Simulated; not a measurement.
# PdZn, PBE: a self-consistent calculation at fixed positions

Program: an electronic-structure code (development build), plane waves with its own PAW datasets. The cell is a known structure type with other elements put in, then strained and with its atoms displaced. It was generated, and needn't be a real material.

## Input

Lengths are in Å, energies in eV and positions fractional. Keys for the starting density, mixing and convergence are left out.

```yaml
crystal:
  lattice:
    - [2.821141, 0.073955, 0.019094]
    - [0.073955, 2.832767, 0.00236]
    - [0.0234, 0.002892, 3.398835]
  atoms:
    - { symbol: Pd, position: [0.945118, 0.922147, 0.916433] }
    - { symbol: Zn, position: [0.523029, 0.589595, 0.427261] }
kpoints:
  mp_grid: { grid: [6, 6, 5], shift: [0.5, 0.0, 0.0] }
magnetization:
  spin_polarized: false
scf:
  occupations: { method: fermi_dirac }
  lower_state_search: "off"
hamiltonian:
  pseudopotentials: { kind: paw }
  xc: pbe
basis:
  ecutwfc: 420
```

## Result

- Free energy: -10292.2447 eV per cell, -5146.1224 eV per atom (its zero depends on the PAW datasets)
- Energy extrapolated to zero smearing: -10292.2365 eV per cell
- Valence electrons: 30
- k-points at the start of the run: 90
- Spin: not polarised

Electrons near each atom are the smooth valence density's integral over a sphere (radii in Å: Pd 1.40, Zn 1.40). The spheres may overlap, only waves up to 11 Å⁻¹ are summed, and the values aren't ionic charges.

| Atom | Electrons |
|---|---|
| Pd 1 | 17.60 |
| Zn 2 | 11.78 |

Long-wave Fourier components of the smooth valence density, as its integral over the cell times exp(-iG·r), in electrons:

| h k l | d, Å | Re | Im |
|---|---|---|---|
| 0 0 1 | 3.399 | 2.98 | 2.44 |
| 0 1 0 | 2.830 | 2.89 | 9.62 |
| 1 0 0 | 2.818 | 2.35 | 4.93 |
| 1 0 1 | 2.184 | 11.9 | 8.47 |
| 0 1 1 | 2.176 | 11.1 | 6.33 |
| 0 1 -1 | 2.174 | 11.8 | -6.09 |
| 1 0 -1 | 2.155 | 13.6 | -5.29 |
| 1 1 0 | 2.051 | 10.1 | 1.46 |
| 1 -1 0 | 1.947 | 12.7 | 1.51 |
| 1 1 1 | 1.764 | -4.27 | 7.29 |
| 1 1 -1 | 1.748 | 3.39 | 6.99 |
| 0 0 2 | 1.699 | 6.12 | 9.18 |
| 1 -1 1 | 1.695 | 1.64 | -2.16 |
| 1 -1 -1 | 1.683 | -1.16 | -3.18 |

This state isn't known to be the ground state.
